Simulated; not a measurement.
# Cd2I4, PBE with spin-orbit coupling: a self-consistent calculation at fixed positions

Program: an electronic-structure code (development build), plane waves with its own PAW datasets. The cell is strained, with displaced atoms. It was generated, and needn't be a real material.

## Input

Lengths are in Å, energies in eV and positions fractional. Keys for the starting density, mixing and convergence are left out.

```yaml
crystal:
  lattice:
    - [6.648804, 3.71734, -0.117139]
    - [-2.110105, 3.533459, -0.014987]
    - [2.186802, 3.549773, 6.678571]
  atoms:
    - { symbol: Cd, position: [0.001991, 0.020127, 0.012549] }
    - { symbol: Cd, position: [0.444014, 0.432267, 0.032392] }
    - { symbol: I, position: [0.036548, 0.330731, 0.241392] }
    - { symbol: I, position: [0.540032, 0.924501, 0.249163] }
    - { symbol: I, position: [0.467005, 0.095429, 0.736419] }
    - { symbol: I, position: [0.961846, 0.598798, 0.756419] }
kpoints:
  mp_grid: { grid: [3, 5, 3], shift: [0.0, 0.0, 0.5] }
magnetization:
  noncollinear: true
  spin_orbit: true
scf:
  occupations: { method: fermi_dirac }
hamiltonian:
  pseudopotentials: { kind: paw_fr }
  xc: pbe
total_charge: 1
basis:
  ecutwfc: 420
```

## Result

- Free energy: -46587.4298 eV per cell, -7764.5716 eV per atom (its zero depends on the PAW datasets)
- Energy extrapolated to zero smearing: -46587.3480 eV per cell
- Valence electrons: 107
- k-points at the start of the run: 23
- Spin: spinor wavefunctions, with every site's spin moment under 0.01 μB

Electrons near each atom are the smooth valence density's integral over a sphere (radii in Å: Cd 1.40, I 1.40). The spheres may overlap, only waves up to 11 Å⁻¹ are summed, and the values aren't ionic charges.

| Atom | Electrons |
|---|---|
| Cd 1 | 18.66 |
| Cd 2 | 18.62 |
| I 3 | 15.12 |
| I 4 | 15.01 |
| I 5 | 14.96 |
| I 6 | 14.96 |

Long-wave Fourier components of the smooth valence density, as its integral over the cell times exp(-iG·r), in electrons:

| h k l | d, Å | Re | Im |
|---|---|---|---|
| 0 0 1 | 6.742 | 36.1 | -5.09 |
| 1 0 0 | 6.720 | 1.07 | -5.69 |
| 1 0 1 | 6.540 | 2.51 | -4.16 |
| 0 1 0 | 3.943 | 6.38 | -13.3 |
| 0 1 1 | 3.926 | -6.81 | -11.1 |
| 1 0 -1 | 3.925 | 4.51 | -6.84 |
| 1 0 2 | 3.818 | -1.11 | -0.64 |
| 2 0 1 | 3.806 | 7.34 | 5.52 |
| 1 -1 0 | 3.663 | 2.14 | 2.32 |
| 1 1 1 | 3.576 | 7.14 | 1.84 |
| 0 0 2 | 3.371 | -16.5 | -10.3 |
| 2 0 0 | 3.360 | 64.7 | 8.25 |
| 2 0 2 | 3.270 | -11.3 | 0.25 |
| 1 -1 -1 | 3.230 | -5.44 | 8.90 |

This state isn't known to be the ground state.
